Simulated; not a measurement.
# Co3B2Ce, a composed functional: a self-consistent calculation at fixed positions

Program: an electronic-structure code (development build), plane waves with its own PAW datasets. The cell is strained, with displaced atoms. It was generated, and needn't be a real material.

## Input

Lengths are in Å, energies in eV and positions fractional. Keys for the starting density, mixing and convergence are left out.

```yaml
crystal:
  lattice:
    - [5.06268397, 0.02918619, -0.00450152]
    - [-2.50606603, 4.25362477, 0.00355268]
    - [-0.00270216, 0.00090241, 2.96691948]
  atoms:
    - { symbol: Co, position: [0.50164579, 0.0042185, 0.50717427] }
    - { symbol: Co, position: [0.49021076, 0.48952147, 0.50215062] }
    - { symbol: Co, position: [0.00549908, 0.49729217, 0.48544194] }
    - { symbol: B, position: [0.33197451, 0.65606447, 0.00723861] }
    - { symbol: B, position: [0.65830525, 0.32933565, 0.99991898] }
    - { symbol: Ce, position: [0.99833912, 0.99749076, 0.00171487] }
kpoints:
  mp_grid: { grid: [4, 4, 6], shift: [0.5, 0.5, 0.0] }
magnetization:
  spin_polarized: false
scf:
  occupations: { method: fermi_dirac }
  lower_state_search: "off"
hamiltonian:
  pseudopotentials: { kind: paw }
  xc: { exchange: slater, correlation: lda }
basis:
  ecutwfc: 420
```

## Result

- Free energy: -21888.8619 eV per cell, -3648.1436 eV per atom (its zero depends on the PAW datasets)
- Energy extrapolated to zero smearing: -21888.8015 eV per cell
- Valence electrons: 69
- k-points at the start of the run: 48
- Spin: not polarised

Electrons near each atom are the smooth valence density's integral over a sphere (radii in Å: Co 1.39, B 1.15, Ce 1.40). The spheres may overlap, only waves up to 11 Å⁻¹ are summed, and the values aren't ionic charges.

| Atom | Electrons |
|---|---|
| Co 1 | 17.55 |
| Co 2 | 17.60 |
| Co 3 | 17.50 |
| B 4 | 3.11 |
| B 5 | 3.12 |
| Ce 6 | 9.55 |

Long-wave Fourier components of the smooth valence density, as its integral over the cell times exp(-iG·r), in electrons:

| h k l | d, Å | Re | Im |
|---|---|---|---|
| 1 0 0 | 4.377 | -9.32 | -1.25 |
| 1 -1 0 | 4.332 | -9.09 | 0.45 |
| 0 1 0 | 4.268 | -9.32 | -1.59 |
| 0 0 1 | 2.967 | -30.4 | -0.53 |
| 2 -1 0 | 2.531 | -6.27 | 0.45 |
| 1 1 0 | 2.493 | -6.50 | 2.31 |
| 1 -2 0 | 2.468 | -6.43 | -0.65 |
| 1 0 -1 | 2.457 | 13.3 | 2.67 |
| 1 0 1 | 2.454 | 13.1 | -0.74 |
| 1 -1 -1 | 2.450 | 13.1 | -1.01 |
| 1 -1 1 | 2.446 | 13.3 | 0.32 |
| 0 1 1 | 2.437 | 13.1 | 2.60 |
| 0 1 -1 | 2.435 | 13.0 | -0.16 |
| 2 0 0 | 2.188 | 32.2 | 0.32 |

This state isn't known to be the ground state.
